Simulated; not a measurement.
# CPd3La, LDA: a self-consistent calculation at fixed positions

Program: an electronic-structure code (development build), plane waves with its own PAW datasets. The cell is a known structure type with other elements put in, at an estimated volume. It was generated, and needn't be a real material.

## Input

Lengths are in Å, energies in eV and positions fractional. Keys for the starting density, mixing and convergence are left out.

```yaml
crystal:
  lattice:
    - [4.23207, 0.0, 0.0]
    - [0.0, 4.23207, 0.0]
    - [0.0, 0.0, 4.23207]
  atoms:
    - { symbol: C, position: [0.5, 0.5, 0.5] }
    - { symbol: Pd, position: [0.0, 0.5, 0.5] }
    - { symbol: Pd, position: [0.5, 0.0, 0.5] }
    - { symbol: Pd, position: [0.5, 0.5, 0.0] }
    - { symbol: La, position: [0.0, 0.0, 0.0] }
kpoints:
  mp_grid: { grid: [4, 4, 4], shift: [0.5, 0.5, 0.5] }
magnetization:
  spin_polarized: false
scf:
  occupations: { method: fermi_dirac }
  lower_state_search: "off"
hamiltonian:
  pseudopotentials: { kind: paw }
  xc: lda
basis:
  ecutwfc: 420
```

## Result

- Free energy: -26853.9070 eV per cell, -5370.7814 eV per atom (its zero depends on the PAW datasets)
- Energy extrapolated to zero smearing: -26853.8459 eV per cell
- Valence electrons: 69
- k-points at the start of the run: 4
- Spin: not polarised

Electrons near each atom are the smooth valence density's integral over a sphere (radii in Å: C 1.06, Pd 1.40, La 1.40). The spheres may overlap, only waves up to 11 Å⁻¹ are summed, and the values aren't ionic charges.

| Atom | Electrons |
|---|---|
| C 1 | 3.87 |
| Pd 2 | 17.62 |
| Pd 3 | 17.62 |
| Pd 4 | 17.62 |
| La 5 | 8.38 |

Long-wave Fourier components of the smooth valence density, as its integral over the cell times exp(-iG·r), in electrons:

| h k l | d, Å | Re | Im |
|---|---|---|---|
| 0 0 1 | 4.232 | -11.0 | 0.00 |
| 0 1 0 | 4.232 | -11.0 | 0.00 |
| 1 0 0 | 4.232 | -11.0 | 0.00 |
| 0 1 1 | 2.993 | -5.38 | 0.00 |
| 0 1 -1 | 2.993 | -5.38 | 0.00 |
| 1 0 1 | 2.993 | -5.38 | 0.00 |
| 1 0 -1 | 2.993 | -5.38 | 0.00 |
| 1 1 0 | 2.993 | -5.38 | 0.00 |
| 1 -1 0 | 2.993 | -5.38 | 0.00 |
| 1 1 1 | 2.443 | 29.6 | 0.00 |
| 1 1 -1 | 2.443 | 29.6 | 0.00 |
| 1 -1 1 | 2.443 | 29.6 | 0.00 |
| 1 -1 -1 | 2.443 | 29.6 | 0.00 |
| 0 0 2 | 2.116 | 27.1 | 0.00 |

This state isn't known to be the ground state.
